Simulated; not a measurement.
# Ca2IF, a composed functional: a self-consistent calculation at fixed positions

Program: an electronic-structure code (development build), plane waves with its own PAW datasets. The cell is a known structure type with other elements put in, at an estimated volume. It was generated, and needn't be a real material.

## Input

Lengths are in Å, energies in eV and positions fractional. Keys for the starting density, mixing and convergence are left out.

```yaml
crystal:
  lattice:
    - [4.214289, 0.0, 0.0]
    - [-2.107145, 3.649682, 0.0]
    - [-2.107145, 1.216561, 7.232415]
  atoms:
    - { symbol: Ca, position: [0.2297, 0.7703, 0.6891] }
    - { symbol: Ca, position: [0.7703, 0.2297, 0.3109] }
    - { symbol: I, position: [0.0, 0.0, 0.0] }
    - { symbol: F, position: [0.5, 0.5, 0.5] }
kpoints:
  mp_grid: { grid: [5, 5, 3], shift: [0.5, 0.5, 0.5] }
magnetization:
  spin_polarized: false
scf:
  occupations: { method: cold, width: 0.0113 }
  lower_state_search: "off"
hamiltonian:
  pseudopotentials: { kind: paw }
  xc: { exchange: rpw86, correlation: pbe }
basis:
  ecutwfc: 420
```

## Result

- Free energy: -12056.0843 eV per cell, -3014.0211 eV per atom (its zero depends on the PAW datasets)
- Energy extrapolated to zero smearing: -12056.0842 eV per cell
- Valence electrons: 44
- k-points at the start of the run: 24
- Spin: not polarised

Electrons near each atom are the smooth valence density's integral over a sphere (radii in Å: Ca 1.40, I 1.40, F 0.96). The spheres may overlap, only waves up to 11 Å⁻¹ are summed, and the values aren't ionic charges.

| Atom | Electrons |
|---|---|
| Ca 1 | 8.38 |
| Ca 2 | 8.38 |
| I 3 | 15.14 |
| F 4 | 6.62 |

Long-wave Fourier components of the smooth valence density, as its integral over the cell times exp(-iG·r), in electrons:

| h k l | d, Å | Re | Im |
|---|---|---|---|
| 0 0 1 | 7.232 | 1.96 | 0.00 |
| 0 0 2 | 3.616 | 8.43 | 0.00 |
| 1 -1 -1 | 3.599 | 7.41 | 0.00 |
| 0 1 0 | 3.599 | 7.41 | 0.00 |
| 1 0 0 | 3.599 | 7.41 | 0.00 |
| 0 1 1 | 3.459 | 5.17 | 0.00 |
| 1 0 -1 | 3.459 | 5.17 | 0.00 |
| 1 -1 0 | 3.459 | 5.17 | 0.00 |
| 0 1 -1 | 3.028 | 25.5 | 0.00 |
| 1 0 1 | 3.028 | 25.5 | 0.00 |
| 1 -1 -2 | 3.028 | 25.5 | 0.00 |
| 0 1 2 | 2.793 | 10.4 | 0.00 |
| 1 0 -2 | 2.793 | 10.4 | 0.00 |
| 1 -1 1 | 2.793 | 10.4 | 0.00 |

This state isn't known to be the ground state.
